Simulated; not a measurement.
# Ag2Hg2As2S6, PBEsol: a self-consistent calculation at fixed positions

Program: an electronic-structure code (development build), plane waves with its own PAW datasets. The cell is a slab in vacuum. It was generated, and needn't be a real material.

## Input

Lengths are in Å, energies in eV and positions fractional. Keys for the starting density, mixing and convergence are left out.

```yaml
crystal:
  lattice:
    - [6.674439, 0.0, 0.0]
    - [-3.214086, -5.82842, 0.0]
    - [0.0, 0.0, 22.82958246]
  atoms:
    - { symbol: Ag, position: [0.202546, 0.156313, 0.45795111] }
    - { symbol: Ag, position: [0.397804, 0.444474, 0.61343871] }
    - { symbol: Hg, position: [0.753753, 0.104498, 0.60325383] }
    - { symbol: Hg, position: [0.858967, 0.494997, 0.44382336] }
    - { symbol: As, position: [0.527659, 0.819863, 0.44609142] }
    - { symbol: As, position: [0.069323, 0.764979, 0.60045394] }
    - { symbol: S, position: [0.524641, 0.505733, 0.40228608] }
    - { symbol: S, position: [0.773771, 0.789614, 0.55750466] }
    - { symbol: S, position: [0.082433, 0.496425, 0.54137167] }
    - { symbol: S, position: [0.244973, 0.811169, 0.38656129] }
    - { symbol: S, position: [0.858569, 0.098328, 0.40062372] }
    - { symbol: S, position: [0.36514, 0.113535, 0.55689663] }
kpoints:
  mp_grid: { grid: [3, 3, 1], shift: [0.0, 0.5, 0.0] }
magnetization:
  spin_polarized: false
scf:
  occupations: { method: fermi_dirac }
hamiltonian:
  pseudopotentials: { kind: paw }
  xc: pbesol
basis:
  ecutwfc: 420
```

## Result

- Free energy: -57314.3908 eV per cell, -4776.1992 eV per atom (its zero depends on the PAW datasets)
- Energy extrapolated to zero smearing: -57314.3081 eV per cell
- Valence electrons: 144
- k-points at the start of the run: 5
- Spin: not polarised

Electrons near each atom are the smooth valence density's integral over a sphere (radii in Å: Ag 1.40, Hg 1.40, As 1.40, S 1.32). The spheres may overlap, only waves up to 11 Å⁻¹ are summed, and the values aren't ionic charges.

| Atom | Electrons |
|---|---|
| Ag 1 | 17.95 |
| Ag 2 | 17.90 |
| Hg 3 | 18.51 |
| Hg 4 | 18.51 |
| As 5 | 14.02 |
| As 6 | 14.03 |
| S 7 | 5.24 |
| S 8 | 5.29 |
| S 9 | 5.21 |
| S 10 | 5.13 |
| S 11 | 5.18 |
| S 12 | 5.21 |

Long-wave Fourier components of the smooth valence density, as its integral over the cell times exp(-iG·r), in electrons:

| h k l | d, Å | Re | Im |
|---|---|---|---|
| 0 0 1 | 22.830 | -124 | 11.1 |
| 0 0 2 | 11.415 | 72.0 | -13.5 |
| 0 0 3 | 7.610 | -11.0 | 3.27 |
| 1 0 0 | 5.845 | 2.00 | -0.19 |
| 0 1 0 | 5.828 | -2.20 | -2.66 |
| 1 -1 0 | 5.739 | 3.96 | 1.64 |
| 0 0 4 | 5.707 | -36.1 | 16.6 |
| 1 0 1 | 5.662 | -2.78 | -0.92 |
| 1 0 -1 | 5.662 | -3.23 | 1.51 |
| 0 1 1 | 5.647 | 4.82 | 2.63 |
| 0 1 -1 | 5.647 | -1.95 | 2.33 |
| 1 -1 1 | 5.566 | -7.01 | 2.96 |
| 1 -1 -1 | 5.566 | 0.39 | -3.24 |
| 1 0 2 | 5.202 | 4.73 | 0.32 |

This state isn't known to be the ground state.
